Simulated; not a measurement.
# Na2Zn2As2, r2SCAN: a self-consistent calculation at fixed positions

Program: an electronic-structure code (development build), plane waves with its own PAW datasets. The cell is a known structure type with other elements put in, at an estimated volume. It was generated, and needn't be a real material.

## Input

Lengths are in Å, energies in eV and positions fractional. Keys for the starting density, mixing and convergence are left out.

```yaml
crystal:
  lattice:
    - [3.870954, 0.0, 0.0]
    - [-1.935477, 3.352347, 0.0]
    - [0.0, 0.0, 9.365329]
  atoms:
    - { symbol: Na, position: [0.0, 0.0, 0.0] }
    - { symbol: Na, position: [0.0, 0.0, 0.5] }
    - { symbol: Zn, position: [0.3333, 0.6667, 0.75] }
    - { symbol: Zn, position: [0.6666, 0.3333, 0.25] }
    - { symbol: As, position: [0.3333, 0.6667, 0.25] }
    - { symbol: As, position: [0.6666, 0.3333, 0.75] }
kpoints:
  mp_grid: { grid: [5, 5, 2], shift: [0.0, 0.0, 0.5] }
magnetization:
  spin_polarized: false
scf:
  occupations: { method: fermi_dirac, width: 0.0577 }
  lower_state_search: "off"
hamiltonian:
  pseudopotentials: { kind: paw }
  xc: r2scan
basis:
  ecutwfc: 500
```

## Result

- Free energy: -19360.0162 eV per cell, -3226.6694 eV per atom (its zero depends on the PAW datasets)
- Energy extrapolated to zero smearing: -19360.0162 eV per cell
- Valence electrons: 72
- k-points at the start of the run: 9
- Spin: not polarised

Electrons near each atom are the smooth valence density's integral over a sphere (radii in Å: Na 1.40, Zn 1.40, As 1.40). The spheres may overlap, only waves up to 11 Å⁻¹ are summed, and the values aren't ionic charges.

| Atom | Electrons |
|---|---|
| Na 1 | 8.21 |
| Na 2 | 8.21 |
| Zn 3 | 11.86 |
| Zn 4 | 11.86 |
| As 5 | 14.54 |
| As 6 | 14.54 |

Long-wave Fourier components of the smooth valence density, as the integral over the cell of the density times exp(-iG·r), in electrons:

| h k l | d, Å | Re | Im |
|---|---|---|---|
| 0 0 2 | 4.683 | -30.3 | 0.00 |
| 0 1 0 | 3.352 | -5.93 | 0.00 |
| 1 0 0 | 3.352 | -5.94 | -0.01 |
| 1 -1 0 | 3.352 | -5.94 | -0.01 |
| 0 1 1 | 3.156 | 3.18 | 0.00 |
| 0 1 -1 | 3.156 | -3.18 | 0.00 |
| 1 0 1 | 3.156 | -3.18 | 0.00 |
| 1 0 -1 | 3.156 | 3.18 | 0.00 |
| 1 -1 1 | 3.156 | 3.18 | 0.00 |
| 1 -1 -1 | 3.156 | -3.18 | 0.00 |
| 0 1 2 | 2.726 | 30.2 | 0.00 |
| 0 1 -2 | 2.726 | 30.2 | 0.00 |
| 1 0 2 | 2.726 | 30.2 | 0.01 |
| 1 0 -2 | 2.726 | 30.2 | 0.01 |

This state isn't known to be the ground state.
